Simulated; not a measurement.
# S2Ir4, RPBE: a self-consistent calculation at fixed positions

Program: an electronic-structure code (development build), plane waves with its own PAW datasets. The cell is a known structure type with other elements put in, then strained and with its atoms displaced. It was generated, and needn't be a real material.

## Input

Lengths are in Å, energies in eV and positions fractional. Keys for the starting density, mixing and convergence are left out.

```yaml
crystal:
  lattice:
    - [-0.000519, 3.619084, 3.460347]
    - [3.792308, -0.074796, 3.534623]
    - [3.695153, 3.596205, 0.022359]
  atoms:
    - { symbol: S, position: [0.004983, 0.996258, 0.997804] }
    - { symbol: S, position: [0.239756, 0.260441, 0.259377] }
    - { symbol: Ir, position: [0.630519, 0.624188, 0.620955] }
    - { symbol: Ir, position: [0.131122, 0.616643, 0.637821] }
    - { symbol: Ir, position: [0.616419, 0.634045, 0.125669] }
    - { symbol: Ir, position: [0.625346, 0.117872, 0.616637] }
kpoints:
  mp_grid: { grid: [4, 4, 4], shift: [0.0, 0.5, 0.5] }
magnetization:
  spin_polarized: false
scf:
  occupations: { method: fermi_dirac }
  lower_state_search: "off"
hamiltonian:
  pseudopotentials: { kind: paw }
  xc: rpbe
basis:
  ecutwfc: 420
```

## Result

- Free energy: -49598.2484 eV per cell, -8266.3747 eV per atom (its zero depends on the PAW datasets)
- Energy extrapolated to zero smearing: -49598.0958 eV per cell
- Valence electrons: 80
- k-points at the start of the run: 32
- Spin: not polarised

Electrons near each atom are the smooth valence density's integral over a sphere (radii in Å: S 1.32, Ir 1.40). The spheres may overlap, only waves up to 11 Å⁻¹ are summed, and the values aren't ionic charges.

| Atom | Electrons |
|---|---|
| S 1 | 4.98 |
| S 2 | 4.98 |
| Ir 3 | 16.22 |
| Ir 4 | 16.22 |
| Ir 5 | 16.24 |
| Ir 6 | 16.13 |

Long-wave Fourier components of the smooth valence density, as its integral over the cell times exp(-iG·r), in electrons:

| h k l | d, Å | Re | Im |
|---|---|---|---|
| 0 1 0 | 4.274 | -14.1 | 14.7 |
| 1 1 1 | 4.161 | -13.6 | -14.2 |
| 1 0 0 | 4.157 | -14.3 | 13.5 |
| 0 0 1 | 4.128 | -14.2 | 14.0 |
| 0 1 1 | 3.742 | -0.38 | 0.47 |
| 1 0 1 | 3.644 | 1.28 | -0.15 |
| 1 1 0 | 3.485 | -1.01 | -0.04 |
| 1 -1 0 | 2.645 | 3.78 | 1.97 |
| 1 2 1 | 2.585 | 3.71 | -2.02 |
| 1 1 2 | 2.577 | 3.42 | -0.26 |
| 0 1 -1 | 2.537 | 3.42 | 1.40 |
| 1 0 -1 | 2.517 | 3.45 | -1.59 |
| 2 1 1 | 2.501 | 3.41 | 2.26 |
| 0 2 1 | 2.273 | 9.83 | 12.8 |

This state isn't known to be the ground state.
